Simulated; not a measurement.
# Si2HoCr2, r2SCAN: a self-consistent calculation at fixed positions

Program: an electronic-structure code (development build), plane waves with its own PAW datasets. The cell is strained, with displaced atoms. It was generated, and needn't be a real material.

## Input

Lengths are in Å, energies in eV and positions fractional. Keys for the starting density, mixing and convergence are left out.

```yaml
crystal:
  lattice:
    - [0.026755, 3.934705, 0.068179]
    - [4.035376, 0.026755, 0.029857]
    - [1.990397, 1.887865, -5.226363]
  atoms:
    - { symbol: Si, position: [0.376055, 0.436827, 0.261583] }
    - { symbol: Si, position: [0.583131, 0.55198, 0.780712] }
    - { symbol: Ho, position: [0.05106, 0.082343, 0.949155] }
    - { symbol: Cr, position: [0.734918, 0.210999, 0.536226] }
    - { symbol: Cr, position: [0.252793, 0.713398, 0.565337] }
kpoints:
  mp_grid: { grid: [5, 5, 4], shift: [0.5, 0.5, 0.0] }
magnetization:
  spin_polarized: false
scf:
  occupations: { method: fermi_dirac, width: 0.0361 }
  lower_state_search: standard
hamiltonian:
  pseudopotentials: { kind: paw }
  xc: r2scan
basis:
  ecutwfc: 500
```

## Result

- Free energy: -19370.1181 eV per cell, -3874.0236 eV per atom (its zero depends on the PAW datasets)
- Energy extrapolated to zero smearing: -19370.0713 eV per cell
- Valence electrons: 57
- k-points at the start of the run: 51
- Spin: not polarised

Electrons near each atom are the smooth valence density's integral over a sphere (radii in Å: Si 1.40, Ho 1.40, Cr 1.40). The spheres may overlap, only waves up to 11 Å⁻¹ are summed, and the values aren't ionic charges.

| Atom | Electrons |
|---|---|
| Si 1 | 3.50 |
| Si 2 | 4.23 |
| Ho 3 | 19.07 |
| Cr 4 | 13.60 |
| Cr 5 | 13.83 |

Long-wave Fourier components of the smooth valence density, as its integral over the cell times exp(-iG·r), in electrons:

| h k l | d, Å | Re | Im |
|---|---|---|---|
| 0 0 1 | 5.273 | -5.83 | 13.2 |
| 0 1 0 | 3.787 | 10.1 | -7.82 |
| 0 1 1 | 3.750 | 11.6 | -2.83 |
| 1 0 0 | 3.727 | 10.6 | -5.33 |
| 1 0 1 | 3.643 | 16.1 | -0.91 |
| 1 1 1 | 2.835 | -4.97 | -5.58 |
| 1 -1 0 | 2.798 | -3.22 | 6.24 |
| 0 1 -1 | 2.670 | 10.0 | -8.36 |
| 1 0 -1 | 2.667 | 10.2 | -7.33 |
| 0 0 2 | 2.636 | 21.8 | -2.25 |
| 0 1 2 | 2.631 | 16.4 | -0.05 |
| 1 0 2 | 2.577 | 9.11 | 5.93 |
| 1 1 0 | 2.534 | 24.4 | -4.18 |
| 1 -1 -1 | 2.487 | 27.5 | 0.43 |

This state isn't known to be the ground state.
